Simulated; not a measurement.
# CsF6Nb, PBE with spin-orbit coupling: a self-consistent calculation at fixed positions

Program: an electronic-structure code (development build), plane waves with its own PAW datasets. The cell is strained, with displaced atoms. It was generated, and needn't be a real material.

## Input

Lengths are in Å, energies in eV and positions fractional. Keys for the starting density, mixing and convergence are left out.

```yaml
crystal:
  lattice:
    - [4.042085, 2.266853, 2.670815]
    - [-4.004302, 2.227222, 2.649273]
    - [-0.01543, -4.491837, 2.658176]
  atoms:
    - { symbol: Cs, position: [0.016333, 0.002849, 0.003352] }
    - { symbol: F, position: [0.229186, 0.575602, 0.331277] }
    - { symbol: F, position: [0.288022, 0.218352, 0.528794] }
    - { symbol: F, position: [0.555578, 0.284414, 0.171314] }
    - { symbol: F, position: [0.781091, 0.414537, 0.671441] }
    - { symbol: F, position: [0.678247, 0.790973, 0.418608] }
    - { symbol: F, position: [0.417059, 0.705568, 0.80113] }
    - { symbol: Nb, position: [0.500125, 0.496229, 0.497257], spin: 1, spin_axis: [-0.00296, -0.86059, 0.50928] }
kpoints:
  mp_grid: { grid: [4, 4, 4], shift: [0.0, 0.0, 0.0] }
magnetization:
  noncollinear: true
  spin_orbit: true
scf:
  occupations: { method: fermi_dirac }
hamiltonian:
  pseudopotentials: { kind: paw_fr }
  xc: pbe
basis:
  ecutwfc: 420
```

## Result

- Free energy: -15085.7930 eV per cell, -1885.7241 eV per atom (its zero depends on the PAW datasets)
- Energy extrapolated to zero smearing: -15085.7930 eV per cell
- Valence electrons: 64
- k-points at the start of the run: 64
- Spin: spinor wavefunctions, with every site's spin moment under 0.01 μB

Electrons near each atom are the smooth valence density's integral over a sphere (radii in Å: Cs 1.40, F 0.96, Nb 1.40). The spheres may overlap, only waves up to 11 Å⁻¹ are summed, and the values aren't ionic charges.

| Atom | Electrons |
|---|---|
| Cs 1 | 6.69 |
| F 2 | 6.86 |
| F 3 | 6.84 |
| F 4 | 6.71 |
| F 5 | 6.80 |
| F 6 | 6.79 |
| F 7 | 6.72 |
| Nb 8 | 13.43 |

Long-wave Fourier components of the smooth valence density, as its integral over the cell times exp(-iG·r), in electrons:

| h k l | d, Å | Re | Im |
|---|---|---|---|
| 1 0 0 | 5.249 | -18.0 | -2.14 |
| 0 1 0 | 5.198 | -15.4 | -0.87 |
| 0 0 1 | 5.147 | -16.9 | -1.83 |
| 1 -1 0 | 4.023 | 13.4 | 1.16 |
| 1 0 -1 | 3.939 | 13.3 | -0.78 |
| 0 1 -1 | 3.906 | 16.0 | 0.79 |
| 1 0 1 | 3.457 | 7.82 | 2.18 |
| 0 1 1 | 3.451 | 11.0 | -0.82 |
| 1 1 0 | 3.433 | 11.0 | -0.31 |
| 1 -1 -1 | 3.176 | -9.58 | 0.34 |
| 1 -1 1 | 3.163 | -9.99 | -4.69 |
| 1 1 -1 | 3.104 | -8.97 | -1.56 |
| 1 1 1 | 2.659 | 21.8 | 3.56 |
| 2 0 0 | 2.624 | -2.94 | -0.34 |

This state isn't known to be the ground state.
